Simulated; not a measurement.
# O4Te2Tb4, r2SCAN: a self-consistent calculation at fixed positions

Program: an electronic-structure code (development build), plane waves with its own PAW datasets. The cell is a known structure type with other elements put in, at an estimated volume. It was generated, and needn't be a real material.

## Input

Lengths are in Å, energies in eV and positions fractional. Keys for the starting density, mixing and convergence are left out.

```yaml
crystal:
  lattice:
    - [1.96858647, 5.9057604, -6.22673673]
    - [3.93717393, 0.0, 0.0]
    - [-1.96858647, 1.96858747, 6.22673673]
  atoms:
    - { symbol: O, position: [0.375, 0.75, 0.875] }
    - { symbol: O, position: [0.875, 0.75, 0.375] }
    - { symbol: O, position: [0.125, 0.25, 0.625] }
    - { symbol: O, position: [0.625, 0.25, 0.125] }
    - { symbol: Te, position: [0.0, 0.0, 0.0] }
    - { symbol: Te, position: [0.5, 0.0, 0.5] }
    - { symbol: Tb, position: [0.330335, 0.33933, 0.008995] }
    - { symbol: Tb, position: [0.830335, 0.33933, 0.508995] }
    - { symbol: Tb, position: [0.169665, 0.66067, 0.491005] }
    - { symbol: Tb, position: [0.669665, 0.66067, 0.991005] }
kpoints:
  mp_grid: { grid: [3, 5, 3], shift: [0.5, 0.5, 0.5] }
magnetization:
  spin_polarized: true
scf:
  occupations: { method: fermi_dirac }
hamiltonian:
  pseudopotentials: { kind: paw }
  xc: r2scan
basis:
  ecutwfc: 500
```

## Result

- Free energy: -56113.3839 eV per cell, -5611.3384 eV per atom (its zero depends on the PAW datasets)
- Energy extrapolated to zero smearing: -56113.3757 eV per cell
- Valence electrons: 132
- k-points at the start of the run: 23 (the crystal's symmetry wasn't imposed)
- Spin: collinear
- Total spin moment of the cell: about 0.0 μB

Electrons near each atom are the smooth valence density's integral over a sphere (radii in Å: O 0.95, Te 1.40, Tb 1.40). The spheres may overlap, only waves up to 11 Å⁻¹ are summed, and the values aren't ionic charges. The spin moments are the program's own, from other spheres that don't overlap.

| Atom | Electrons | Spin moment, μB |
|---|---|---|
| O 1 | 5.78 | 0.00 |
| O 2 | 5.78 | 0.00 |
| O 3 | 5.78 | 0.00 |
| O 4 | 5.78 | 0.00 |
| Te 5 | 14.24 | 0.00 |
| Te 6 | 14.24 | 0.00 |
| Tb 7 | 16.79 | -5.88 |
| Tb 8 | 16.79 | 5.88 |
| Tb 9 | 16.79 | -5.88 |
| Tb 10 | 16.79 | 5.88 |

Long-wave Fourier components of the smooth valence density, as its integral over the cell times exp(-iG·r), in electrons:

| h k l | d, Å | Re | Im |
|---|---|---|---|
| 1 0 -1 | 6.227 | -23.3 | 0.00 |
| 1 0 1 | 3.754 | -5.83 | 0.00 |
| 0 1 0 | 3.754 | -5.83 | 0.00 |
| 2 0 0 | 3.754 | -5.81 | 0.00 |
| 1 1 -1 | 3.754 | -5.83 | 0.00 |
| 2 0 -2 | 3.113 | 8.66 | 0.00 |
| 0 0 2 | 2.857 | 62.1 | 0.00 |
| 1 -1 -1 | 2.857 | 62.1 | 0.00 |
| 3 0 -1 | 2.857 | 62.1 | 0.00 |
| 2 1 -2 | 2.857 | 62.1 | 0.00 |
| 1 -1 1 | 2.784 | 43.4 | 0.00 |
| 2 1 0 | 2.784 | 43.4 | 0.00 |
| 1 1 1 | 2.542 | 14.7 | 0.00 |
| 0 1 -2 | 2.542 | 14.7 | 0.00 |

This state isn't known to be the ground state. An open f shell has many self-consistent states, and a run often ends in a higher one.
